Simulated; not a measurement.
# Pt3Tl3Nd3, PBE: a self-consistent calculation at fixed positions

Program: an electronic-structure code (development build), plane waves with its own PAW datasets. The cell is a known structure type with other elements put in, then strained and with its atoms displaced. It was generated, and needn't be a real material.

## Input

Lengths are in Å, energies in eV and positions fractional. Keys for the starting density, mixing and convergence are left out.

```yaml
crystal:
  lattice:
    - [3.997938, 6.983635, 0.012996]
    - [-4.044366, 7.01044, 0.024547]
    - [-0.005771, 0.010829, 4.036597]
  atoms:
    - { symbol: Pt, position: [0.99812, 0.006569, 0.520914] }
    - { symbol: Tl, position: [0.243014, 0.746115, 0.978097] }
    - { symbol: Tl, position: [0.744456, 0.027794, 0.97052] }
    - { symbol: Tl, position: [0.014903, 0.243398, 0.994343] }
    - { symbol: Nd, position: [0.580265, 0.42726, 0.495837] }
    - { symbol: Nd, position: [0.394741, 0.027414, 0.491455] }
    - { symbol: Nd, position: [0.994125, 0.574269, 0.490837] }
    - { symbol: Pt, position: [0.338812, 0.343834, 0.02009] }
    - { symbol: Pt, position: [0.660744, 0.677114, 0.005412] }
kpoints:
  mp_grid: { grid: [3, 3, 5], shift: [0.0, 0.0, 0.5] }
magnetization:
  spin_polarized: false
scf:
  occupations: { method: fermi_dirac }
  lower_state_search: "off"
hamiltonian:
  pseudopotentials: { kind: paw }
  xc: pbe
basis:
  ecutwfc: 420
```

## Result

- Free energy: -93895.9285 eV per cell, -10432.8809 eV per atom (its zero depends on the PAW datasets)
- Energy extrapolated to zero smearing: -93894.9691 eV per cell
- Valence electrons: 135
- k-points at the start of the run: 23
- Spin: not polarised

Electrons near each atom are the smooth valence density's integral over a sphere (radii in Å: Pt 1.40, Tl 1.40, Nd 1.40). The spheres may overlap, only waves up to 11 Å⁻¹ are summed, and the values aren't ionic charges.

| Atom | Electrons |
|---|---|
| Pt 1 | 16.98 |
| Tl 2 | 11.37 |
| Tl 3 | 11.37 |
| Tl 4 | 11.40 |
| Nd 5 | 11.49 |
| Nd 6 | 11.48 |
| Nd 7 | 11.47 |
| Pt 8 | 16.93 |
| Pt 9 | 16.86 |

Long-wave Fourier components of the smooth valence density, as its integral over the cell times exp(-iG·r), in electrons:

| h k l | d, Å | Re | Im |
|---|---|---|---|
| 1 1 0 | 6.997 | 4.00 | -0.02 |
| 0 1 0 | 6.993 | 1.87 | -3.50 |
| 1 0 0 | 6.953 | 2.54 | -2.00 |
| 1 2 0 | 4.047 | 22.4 | -0.07 |
| 0 0 1 | 4.037 | 13.8 | 1.56 |
| 2 1 0 | 4.023 | 19.2 | -2.74 |
| 1 -1 0 | 4.021 | 22.3 | 1.97 |
| 1 1 1 | 3.505 | -9.25 | 6.50 |
| 0 1 1 | 3.504 | -11.8 | 5.56 |
| 2 2 0 | 3.498 | 7.97 | 5.04 |
| 0 2 0 | 3.496 | 8.27 | -5.90 |
| 1 0 1 | 3.491 | -13.6 | 2.89 |
| 1 0 -1 | 3.491 | -10.7 | -3.17 |
| 1 1 -1 | 3.488 | -8.93 | -2.23 |

This state isn't known to be the ground state.
